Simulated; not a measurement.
# Cu2Ca3Zn2P4, PBE: a self-consistent calculation at fixed positions

Program: an electronic-structure code (development build), plane waves with its own PAW datasets. The cell is strained, with displaced atoms. It was generated, and needn't be a real material.

## Input

Lengths are in Å, energies in eV and positions fractional. Keys for the starting density, mixing and convergence are left out.

```yaml
crystal:
  lattice:
    - [4.105259, 0.061037, -0.025472]
    - [-1.99977, 3.49214, 0.040768]
    - [-0.092216, 0.117182, 14.656781]
  atoms:
    - { symbol: Cu, position: [0.325721, 0.660551, 0.140387] }
    - { symbol: Cu, position: [0.663117, 0.313935, 0.859566] }
    - { symbol: Ca, position: [0.980173, 0.024317, 0.994872] }
    - { symbol: Zn, position: [0.310744, 0.653765, 0.556455] }
    - { symbol: Zn, position: [0.662667, 0.379374, 0.436756] }
    - { symbol: P, position: [0.302347, 0.626149, 0.860189] }
    - { symbol: P, position: [0.698324, 0.330571, 0.146889] }
    - { symbol: Ca, position: [0.034158, 0.97552, 0.26348] }
    - { symbol: Ca, position: [0.013211, 0.016435, 0.738578] }
    - { symbol: P, position: [0.326494, 0.649515, 0.385648] }
    - { symbol: P, position: [0.662947, 0.327701, 0.604302] }
kpoints:
  mp_grid: { grid: [5, 5, 2], shift: [0.5, 0.0, 0.0] }
magnetization:
  spin_polarized: false
scf:
  occupations: { method: fermi_dirac }
  lower_state_search: "off"
hamiltonian:
  pseudopotentials: { kind: paw }
  xc: pbe
basis:
  ecutwfc: 420
```

## Result

- Free energy: -28369.8752 eV per cell, -2579.0796 eV per atom (its zero depends on the PAW datasets)
- Energy extrapolated to zero smearing: -28369.8654 eV per cell
- Valence electrons: 112
- k-points at the start of the run: 26
- Spin: not polarised

Electrons near each atom are the smooth valence density's integral over a sphere (radii in Å: Cu 1.40, Ca 1.40, Zn 1.40, P 1.39). The spheres may overlap, only waves up to 11 Å⁻¹ are summed, and the values aren't ionic charges.

| Atom | Electrons |
|---|---|
| Cu 1 | 18.73 |
| Cu 2 | 18.75 |
| Ca 3 | 8.45 |
| Zn 4 | 11.34 |
| Zn 5 | 11.40 |
| P 6 | 4.69 |
| P 7 | 4.67 |
| Ca 8 | 8.54 |
| Ca 9 | 8.48 |
| P 10 | 4.67 |
| P 11 | 4.60 |

Long-wave Fourier components of the smooth valence density, as its integral over the cell times exp(-iG·r), in electrons:

| h k l | d, Å | Re | Im |
|---|---|---|---|
| 0 0 1 | 14.655 | 8.60 | -0.53 |
| 0 0 2 | 7.327 | 0.40 | 1.65 |
| 0 0 3 | 4.885 | -30.6 | 0.84 |
| 0 0 4 | 3.664 | -18.6 | 0.39 |
| 1 0 0 | 3.593 | -8.56 | -2.44 |
| 0 1 0 | 3.521 | -12.9 | -1.18 |
| 1 -1 0 | 3.500 | -10.7 | -0.45 |
| 1 0 -1 | 3.492 | 19.0 | 1.04 |
| 1 0 1 | 3.487 | -10.8 | 1.47 |
| 0 1 1 | 3.436 | 24.4 | -0.38 |
| 1 -1 -1 | 3.419 | -10.2 | 4.62 |
| 0 1 -1 | 3.411 | -10.1 | -5.43 |
| 1 -1 1 | 3.390 | 11.8 | 2.85 |
| 1 0 -2 | 3.230 | 20.0 | 3.13 |

This state isn't known to be the ground state.
